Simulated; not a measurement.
# S2ZnN2, r2SCAN: a self-consistent calculation at fixed positions

Program: an electronic-structure code (development build), plane waves with its own PAW datasets. The cell is a known structure type with other elements put in, then strained and with its atoms displaced. It was generated, and needn't be a real material.

## Input

Lengths are in Å, energies in eV and positions fractional. Keys for the starting density, mixing and convergence are left out.

```yaml
crystal:
  lattice:
    - [-0.025118, 3.631732, 0.024169]
    - [3.546197, -0.025118, -0.050731]
    - [1.84561, 1.762778, -6.021799]
  atoms:
    - { symbol: S, position: [0.336162, 0.326823, 0.332639] }
    - { symbol: S, position: [0.662658, 0.628803, 0.681589] }
    - { symbol: Zn, position: [0.979744, 0.002538, 0.005802] }
    - { symbol: "N", position: [0.15155, 0.172385, 0.686194] }
    - { symbol: "N", position: [0.877395, 0.86944, 0.298964] }
kpoints:
  mp_grid: { grid: [5, 5, 3], shift: [0.5, 0.0, 0.5] }
magnetization:
  spin_polarized: false
scf:
  occupations: { method: fermi_dirac, width: 0.0275 }
  lower_state_search: "off"
hamiltonian:
  pseudopotentials: { kind: paw }
  xc: r2scan
basis:
  ecutwfc: 500
```

## Result

- Free energy: -5898.0475 eV per cell, -1179.6095 eV per atom (its zero depends on the PAW datasets)
- Energy extrapolated to zero smearing: -5898.0433 eV per cell
- Valence electrons: 34
- k-points at the start of the run: 38
- Spin: not polarised

Electrons near each atom are the smooth valence density's integral over a sphere (radii in Å: S 1.32, Zn 1.40, N 1.02). The spheres may overlap, only waves up to 11 Å⁻¹ are summed, and the values aren't ionic charges.

| Atom | Electrons |
|---|---|
| S 1 | 4.87 |
| S 2 | 4.88 |
| Zn 3 | 11.72 |
| N 4 | 4.46 |
| N 5 | 4.54 |

Long-wave Fourier components of the smooth valence density, as its integral over the cell times exp(-iG·r), in electrons:

| h k l | d, Å | Re | Im |
|---|---|---|---|
| 0 0 1 | 6.006 | 3.16 | -0.34 |
| 1 0 0 | 3.489 | 10.4 | 0.79 |
| 1 0 1 | 3.463 | 9.23 | 0.70 |
| 0 1 1 | 3.426 | 10.2 | -1.16 |
| 0 1 0 | 3.374 | 9.56 | -1.08 |
| 0 0 2 | 3.003 | 0.28 | -0.78 |
| 1 0 -1 | 2.708 | 6.29 | 2.26 |
| 0 1 2 | 2.692 | 6.05 | -0.32 |
| 1 0 2 | 2.672 | 5.90 | 0.05 |
| 0 1 -1 | 2.618 | 5.87 | 1.81 |
| 1 -1 0 | 2.554 | 16.6 | 0.83 |
| 1 1 1 | 2.519 | 16.3 | -0.07 |
| 1 -1 -1 | 2.376 | 4.43 | 1.41 |
| 1 1 2 | 2.333 | 3.64 | 0.48 |

This state isn't known to be the ground state.
